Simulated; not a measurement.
# Tb4Mg8Ga4, r2SCAN +U: a self-consistent calculation at fixed positions

Program: an electronic-structure code (development build), plane waves with its own PAW datasets. The cell is a known structure type with other elements put in, then strained and with its atoms displaced. It was generated, and needn't be a real material.

## Input

Lengths are in Å, energies in eV and positions fractional. Keys for the starting density, mixing and convergence are left out.

```yaml
crystal:
  lattice:
    - [-3.4267, 6.83983, 3.409199]
    - [3.46435, -3.425447, 6.867113]
    - [3.449975, 3.427456, 0.008192]
  atoms:
    - { symbol: Tb, position: [0.254435, 0.385581, 0.855562], spin: 6.0 }
    - { symbol: Tb, position: [0.253944, 0.890938, 0.395238], spin: -6.0 }
    - { symbol: Tb, position: [0.743528, 0.120824, 0.625291], spin: 6.0 }
    - { symbol: Tb, position: [0.752424, 0.625597, 0.125197], spin: -6.0 }
    - { symbol: Mg, position: [0.138826, 0.171467, 0.432017] }
    - { symbol: Mg, position: [0.11913, 0.669679, 0.973343] }
    - { symbol: Mg, position: [0.620396, 0.916032, 0.20103] }
    - { symbol: Mg, position: [0.635073, 0.447311, 0.657174] }
    - { symbol: Mg, position: [0.367026, 0.562806, 0.349284] }
    - { symbol: Mg, position: [0.365053, 0.05019, 0.819175] }
    - { symbol: Mg, position: [0.879958, 0.298776, 0.046967] }
    - { symbol: Mg, position: [0.868029, 0.799231, 0.547825] }
    - { symbol: Ga, position: [0.990081, 0.999723, 0.012841] }
    - { symbol: Ga, position: [0.992903, 0.48586, 0.518443] }
    - { symbol: Ga, position: [0.501804, 0.740571, 0.746419] }
    - { symbol: Ga, position: [0.50351, 0.25235, 0.242621] }
kpoints:
  mp_grid: { grid: [3, 2, 4], shift: [0.5, 0.5, 0.5] }
magnetization:
  spin_polarized: true
scf:
  occupations: { method: fermi_dirac }
hamiltonian:
  pseudopotentials: { kind: paw }
  xc: r2scan
  hubbard:
    sites: [{ species: Tb, l: f, u_eff: 5.52 }]
    projectors: all-electron-ortho-atomic
basis:
  ecutwfc: 500
```

## Result

- Free energy: -70399.5268 eV per cell, -4399.9704 eV per atom (its zero depends on the PAW datasets)
- Energy extrapolated to zero smearing: -70399.4101 eV per cell
- Valence electrons: 208
- k-points at the start of the run: 12
- Spin: collinear

Electrons near each atom are the smooth valence density's integral over a sphere (radii in Å: Tb 1.40, Mg 1.40, Ga 1.40). The spheres may overlap, only waves up to 11 Å⁻¹ are summed, and the values aren't ionic charges. The spin moments are the program's own, from other spheres that don't overlap.

| Atom | Electrons | Spin moment, μB |
|---|---|---|
| Tb 1 | 16.90 | 6.28 |
| Tb 2 | 16.92 | -6.29 |
| Tb 3 | 16.82 | 6.31 |
| Tb 4 | 16.92 | -6.34 |
| Mg 5 | 9.09 | -0.01 |
| Mg 6 | 9.08 | -0.01 |
| Mg 7 | 9.09 | -0.01 |
| Mg 8 | 9.10 | -0.02 |
| Mg 9 | 9.10 | 0.02 |
| Mg 10 | 9.10 | -0.03 |
| Mg 11 | 9.07 | 0.03 |
| Mg 12 | 9.09 | -0.03 |
| Ga 13 | 11.95 | 0.00 |
| Ga 14 | 11.96 | 0.00 |
| Ga 15 | 11.99 | 0.00 |
| Ga 16 | 11.93 | 0.00 |

Long-wave Fourier components of the smooth valence density, as its integral over the cell times exp(-iG·r), in electrons:

| h k l | d, Å | Re | Im |
|---|---|---|---|
| 0 1 0 | 8.285 | -0.69 | 1.16 |
| 1 0 0 | 7.898 | -0.86 | 0.97 |
| 1 -1 0 | 6.304 | 1.82 | 0.66 |
| 1 1 0 | 5.268 | -2.54 | -3.14 |
| 0 0 1 | 4.652 | -5.14 | 0.79 |
| 1 0 1 | 4.643 | 5.94 | 1.02 |
| 0 1 1 | 4.161 | 1.44 | -4.24 |
| 0 2 0 | 4.143 | 5.90 | -2.19 |
| 1 -1 1 | 4.134 | -5.74 | -0.76 |
| 1 1 1 | 3.972 | -11.7 | 3.70 |
| 1 -2 0 | 3.971 | -11.1 | -6.13 |
| 0 1 -1 | 3.960 | -13.8 | 3.97 |
| 2 0 0 | 3.949 | -16.8 | 2.36 |
| 2 -1 0 | 3.840 | -1.22 | -0.07 |

This state isn't known to be the ground state. An open f shell has many self-consistent states, and a run often ends in a higher one.
